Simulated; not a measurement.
# Mo4S8, PBE: a self-consistent calculation at fixed positions

Program: an electronic-structure code (development build), plane waves with its own PAW datasets. The cell is strained, with displaced atoms. It was generated, and needn't be a real material.

## Input

Lengths are in Å, energies in eV and positions fractional. Keys for the starting density, mixing and convergence are left out.

```yaml
crystal:
  lattice:
    - [4.723372, 2.735832, 0.010601]
    - [-3.159932, 5.490747, 0.019607]
    - [-1.57644, 0.939075, 6.05272]
  atoms:
    - { symbol: Mo, position: [0.015967, 0.00565, 0.003702] }
    - { symbol: Mo, position: [0.968483, 0.534031, 0.999306] }
    - { symbol: Mo, position: [0.490513, 0.23021, 0.985547] }
    - { symbol: Mo, position: [0.48197, 0.739235, 0.99142] }
    - { symbol: S, position: [0.151923, 0.315473, 0.804482] }
    - { symbol: S, position: [0.125185, 0.790407, 0.754763] }
    - { symbol: S, position: [0.651547, 0.031612, 0.788678] }
    - { symbol: S, position: [0.629198, 0.56263, 0.736118] }
    - { symbol: S, position: [0.220866, 0.199767, 0.203539] }
    - { symbol: S, position: [0.245609, 0.683313, 0.274481] }
    - { symbol: S, position: [0.731478, 0.45029, 0.240863] }
    - { symbol: S, position: [0.715363, 0.951214, 0.25324] }
kpoints:
  mp_grid: { grid: [4, 3, 3], shift: [0.5, 0.0, 0.0] }
magnetization:
  spin_polarized: false
scf:
  occupations: { method: fermi_dirac }
  lower_state_search: "off"
hamiltonian:
  pseudopotentials: { kind: paw }
  xc: pbe
basis:
  ecutwfc: 420
```

## Result

- Free energy: -27044.4011 eV per cell, -2253.7001 eV per atom (its zero depends on the PAW datasets)
- Energy extrapolated to zero smearing: -27044.3736 eV per cell
- Valence electrons: 104
- k-points at the start of the run: 18
- Spin: not polarised

Electrons near each atom are the smooth valence density's integral over a sphere (radii in Å: Mo 1.40, S 1.32). The spheres may overlap, only waves up to 11 Å⁻¹ are summed, and the values aren't ionic charges.

| Atom | Electrons |
|---|---|
| Mo 1 | 13.36 |
| Mo 2 | 13.45 |
| Mo 3 | 13.68 |
| Mo 4 | 13.22 |
| S 5 | 6.13 |
| S 6 | 5.73 |
| S 7 | 5.87 |
| S 8 | 5.54 |
| S 9 | 5.94 |
| S 10 | 5.44 |
| S 11 | 5.68 |
| S 12 | 5.47 |

Long-wave Fourier components of the smooth valence density, as its integral over the cell times exp(-iG·r), in electrons:

| h k l | d, Å | Re | Im |
|---|---|---|---|
| 0 1 0 | 6.119 | 0.06 | 3.10 |
| 0 0 1 | 6.050 | 50.6 | 1.33 |
| 1 0 0 | 5.401 | -0.69 | -0.87 |
| 0 1 1 | 4.997 | 1.08 | -1.66 |
| 1 0 -1 | 4.355 | 0.55 | -0.64 |
| 1 1 0 | 4.133 | -1.07 | -0.46 |
| 1 -1 0 | 3.971 | 0.33 | -2.57 |
| 1 -1 -1 | 3.838 | 0.30 | -3.96 |
| 0 1 -1 | 3.834 | 2.43 | -0.92 |
| 1 0 1 | 3.767 | 0.60 | -2.69 |
| 1 1 1 | 3.519 | -4.17 | -1.70 |
| 1 1 -1 | 3.315 | -1.11 | -0.62 |
| 0 2 1 | 3.069 | -1.31 | -7.96 |
| 0 2 0 | 3.060 | 0.19 | -7.02 |

This state isn't known to be the ground state.
